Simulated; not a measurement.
# Sb2Be2Na2, a composed functional: a self-consistent calculation at fixed positions

Program: an electronic-structure code (development build), plane waves with its own PAW datasets. The cell matches entry 7221254 of the Crystallography Open Database, at 0.976 times its volume per atom.

## Input

Lengths are in Å, energies in eV and positions fractional. Keys for the starting density, mixing and convergence are left out.

```yaml
crystal:
  lattice:
    - [4.110544, 0.0, 0.0]
    - [-2.055272, 3.559836, 0.0]
    - [0.0, 0.0, 9.244755]
  atoms:
    - { symbol: Sb, position: [0.3333, 0.6667, 0.25] }
    - { symbol: Sb, position: [0.6666, 0.3333, 0.75] }
    - { symbol: Be, position: [0.3333, 0.6667, 0.75] }
    - { symbol: Be, position: [0.6666, 0.3333, 0.25] }
    - { symbol: Na, position: [0.0, 0.0, 0.0] }
    - { symbol: Na, position: [0.0, 0.0, 0.5] }
kpoints:
  mp_grid: { grid: [5, 5, 2], shift: [0.0, 0.0, 0.0] }
magnetization:
  spin_polarized: false
scf:
  occupations: { method: fermi_dirac, width: 0.0215 }
  lower_state_search: "off"
hamiltonian:
  pseudopotentials: { kind: paw }
  xc: { exchange: { pbe: 0.86, slater: 0.14 }, correlation: pbe }
basis:
  ecutwfc: 420
```

## Result

- Free energy: -16059.4715 eV per cell, -2676.5786 eV per atom (its zero depends on the PAW datasets)
- Energy extrapolated to zero smearing: -16059.4715 eV per cell
- Valence electrons: 52
- k-points at the start of the run: 18
- Spin: not polarised

Electrons near each atom are the smooth valence density's integral over a sphere (radii in Å: Sb 1.40, Be 1.31, Na 1.40). The spheres may overlap, only waves up to 11 Å⁻¹ are summed, and the values aren't ionic charges.

| Atom | Electrons |
|---|---|
| Sb 1 | 13.34 |
| Sb 2 | 13.34 |
| Be 3 | 1.90 |
| Be 4 | 1.90 |
| Na 5 | 8.24 |
| Na 6 | 8.24 |

Long-wave Fourier components of the smooth valence density, as its integral over the cell times exp(-iG·r), in electrons:

| h k l | d, Å | Re | Im |
|---|---|---|---|
| 0 0 2 | 4.622 | -10.7 | 0.00 |
| 0 1 0 | 3.560 | 3.17 | 0.00 |
| 1 0 0 | 3.560 | 3.16 | 0.00 |
| 1 -1 0 | 3.560 | 3.16 | 0.00 |
| 0 1 1 | 3.322 | 15.6 | 0.00 |
| 0 1 -1 | 3.322 | -15.6 | 0.00 |
| 1 0 1 | 3.322 | -15.5 | 0.00 |
| 1 0 -1 | 3.322 | 15.5 | 0.00 |
| 1 -1 1 | 3.322 | 15.5 | 0.00 |
| 1 -1 -1 | 3.322 | -15.5 | 0.00 |
| 0 1 2 | 2.820 | 21.8 | 0.00 |
| 0 1 -2 | 2.820 | 21.8 | 0.00 |
| 1 0 2 | 2.820 | 21.8 | 0.00 |
| 1 0 -2 | 2.820 | 21.8 | 0.00 |

This state isn't known to be the ground state.
